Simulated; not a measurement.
# Tl2IrAuP2Se6, a composed functional: a self-consistent calculation at fixed positions

Program: an electronic-structure code (development build), plane waves with its own PAW datasets. The cell is a crystal's, with a point defect. It was generated, and needn't be a real material.

## Input

Lengths are in Å, energies in eV and positions fractional. Keys for the starting density, mixing and convergence are left out.

```yaml
crystal:
  lattice:
    - [5.882627, 3.442411, -0.096704]
    - [5.977239, -3.60398, -0.013422]
    - [-1.764467, -3.414041, -7.114431]
  atoms:
    - { symbol: Tl, position: [0.071763, 0.27403, 0.776195] }
    - { symbol: Tl, position: [0.961609, 0.70739, 0.232192] }
    - { symbol: Ir, position: [0.238802, 0.750314, 0.007596] }
    - { symbol: Au, position: [0.763627, 0.226606, 0.998895] }
    - { symbol: P, position: [0.362166, 0.05016, 0.338016] }
    - { symbol: P, position: [0.630215, 0.97777, 0.650501] }
    - { symbol: Se, position: [0.401797, 0.25855, 0.175721] }
    - { symbol: Se, position: [0.583425, 0.755873, 0.816865] }
    - { symbol: Se, position: [0.992322, 0.824035, 0.679591] }
    - { symbol: Se, position: [0.512044, 0.69183, 0.318757] }
    - { symbol: Se, position: [0.016435, 0.190779, 0.340667] }
    - { symbol: Se, position: [0.49302, 0.320005, 0.685387] }
kpoints:
  mp_grid: { grid: [4, 3, 3], shift: [0.0, 0.0, 0.0] }
magnetization:
  spin_polarized: false
scf:
  occupations: { method: fermi_dirac }
  lower_state_search: "off"
hamiltonian:
  pseudopotentials: { kind: paw }
  xc: { exchange: slater, correlation: pbe }
total_charge: 2
basis:
  ecutwfc: 420
```

## Result

- Free energy: -79952.6791 eV per cell, -6662.7233 eV per atom (its zero depends on the PAW datasets)
- Energy extrapolated to zero smearing: -79952.5109 eV per cell
- Valence electrons: 166
- k-points at the start of the run: 19
- Spin: not polarised

Electrons near each atom are the smooth valence density's integral over a sphere (radii in Å: Tl 1.40, Ir 1.40, Au 1.40, P 1.39, Se 1.40). The spheres may overlap, only waves up to 11 Å⁻¹ are summed, and the values aren't ionic charges.

| Atom | Electrons |
|---|---|
| Tl 1 | 11.04 |
| Tl 2 | 11.04 |
| Ir 3 | 15.63 |
| Au 4 | 17.74 |
| P 5 | 5.16 |
| P 6 | 5.09 |
| Se 7 | 14.92 |
| Se 8 | 14.76 |
| Se 9 | 15.13 |
| Se 10 | 14.98 |
| Se 11 | 15.03 |
| Se 12 | 15.08 |

Long-wave Fourier components of the smooth valence density, as its integral over the cell times exp(-iG·r), in electrons:

| h k l | d, Å | Re | Im |
|---|---|---|---|
| 0 0 1 | 7.171 | 17.6 | 0.52 |
| 0 1 0 | 5.901 | 5.42 | -2.81 |
| 1 1 0 | 5.761 | 17.5 | 1.65 |
| 1 0 -1 | 5.710 | 7.83 | 1.92 |
| 0 1 1 | 5.317 | -7.40 | 1.30 |
| 1 0 0 | 5.312 | -6.27 | -1.62 |
| 1 1 -1 | 5.120 | 27.9 | 1.84 |
| 0 1 -1 | 4.050 | 2.59 | -3.87 |
| 1 1 1 | 4.049 | 3.90 | 5.66 |
| 1 0 -2 | 3.928 | 10.6 | 1.64 |
| 0 0 2 | 3.586 | -36.1 | 1.07 |
| 1 0 1 | 3.555 | -14.7 | 0.24 |
| 1 -1 -1 | 3.522 | -27.6 | -1.23 |
| 0 1 2 | 3.515 | -5.14 | -3.27 |

This state isn't known to be the ground state.
